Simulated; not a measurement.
# H6Si2Pr4Zn4, PBE: a self-consistent calculation at fixed positions

Program: an electronic-structure code (development build), plane waves with its own PAW datasets. The cell is a stack of two films. It was generated, and needn't be a real material.

## Input

Lengths are in Å, energies in eV and positions fractional. Keys for the starting density, mixing and convergence are left out.

```yaml
crystal:
  lattice:
    - [3.930937, -0.005837, -0.013411]
    - [0.005837, -3.74682, -0.007505]
    - [-0.066704, 0.037331, 19.012119]
  atoms:
    - { symbol: H, position: [0.145805, 0.950542, 0.144345] }
    - { symbol: H, position: [0.834851, 0.29253, 0.02662] }
    - { symbol: H, position: [0.075422, 0.503252, 0.143188] }
    - { symbol: H, position: [0.395095, 0.246728, 0.019752] }
    - { symbol: H, position: [0.641475, 0.768219, 0.196483] }
    - { symbol: H, position: [0.663872, 0.766541, 0.08836] }
    - { symbol: Si, position: [0.154835, 0.737417, 0.020348] }
    - { symbol: Si, position: [0.603904, 0.256252, 0.145489] }
    - { symbol: Pr, position: [0.251298, 0.270054, 0.304056] }
    - { symbol: Pr, position: [0.158704, 0.266841, 0.48339] }
    - { symbol: Pr, position: [0.234008, 0.200123, 0.66276] }
    - { symbol: Pr, position: [0.143812, 0.289079, 0.830314] }
    - { symbol: Zn, position: [0.656169, 0.75501, 0.393285] }
    - { symbol: Zn, position: [0.6818, 0.788797, 0.569333] }
    - { symbol: Zn, position: [0.693023, 0.791783, 0.74254] }
    - { symbol: Zn, position: [0.656568, 0.782149, 0.927958] }
kpoints:
  mp_grid: { grid: [5, 5, 1], shift: [0.0, 0.0, 0.5] }
magnetization:
  spin_polarized: false
scf:
  occupations: { method: fermi_dirac }
  lower_state_search: "off"
hamiltonian:
  pseudopotentials: { kind: paw }
  xc: pbe
basis:
  ecutwfc: 420
```

## Result

- Free energy: -42372.9626 eV per cell, -2648.3102 eV per atom (its zero depends on the PAW datasets)
- Energy extrapolated to zero smearing: -42372.0092 eV per cell
- Valence electrons: 114
- k-points at the start of the run: 13
- Spin: not polarised

Electrons near each atom are the smooth valence density's integral over a sphere (radii in Å: H 0.66, Si 1.40, Pr 1.40, Zn 1.40). The spheres may overlap, only waves up to 11 Å⁻¹ are summed, and the values aren't ionic charges.

| Atom | Electrons |
|---|---|
| H 1 | 0.51 |
| H 2 | 0.52 |
| H 3 | 0.53 |
| H 4 | 0.54 |
| H 5 | 0.53 |
| H 6 | 0.54 |
| Si 7 | 2.89 |
| Si 8 | 2.84 |
| Pr 9 | 10.37 |
| Pr 10 | 10.46 |
| Pr 11 | 10.49 |
| Pr 12 | 10.42 |
| Zn 13 | 11.23 |
| Zn 14 | 11.21 |
| Zn 15 | 11.28 |
| Zn 16 | 11.11 |

Long-wave Fourier components of the smooth valence density, as its integral over the cell times exp(-iG·r), in electrons:

| h k l | d, Å | Re | Im |
|---|---|---|---|
| 0 0 1 | 19.012 | -16.7 | 16.5 |
| 0 0 2 | 9.506 | -0.01 | 11.5 |
| 0 0 3 | 6.337 | 3.78 | -1.46 |
| 0 0 4 | 4.753 | -2.77 | 0.39 |
| 1 0 0 | 3.931 | -8.89 | 6.19 |
| 1 0 -1 | 3.855 | 7.54 | 0.87 |
| 1 0 1 | 3.844 | -5.22 | 3.12 |
| 0 0 5 | 3.802 | -3.65 | 11.9 |
| 0 1 0 | 3.747 | 5.52 | 8.81 |
| 0 1 -1 | 3.679 | 4.56 | -3.27 |
| 0 1 1 | 3.673 | -8.48 | 7.42 |
| 1 0 -2 | 3.641 | 0.02 | 9.27 |
| 1 0 2 | 3.624 | -2.99 | 6.33 |
| 0 1 -2 | 3.490 | 2.84 | 13.7 |

This state isn't known to be the ground state.
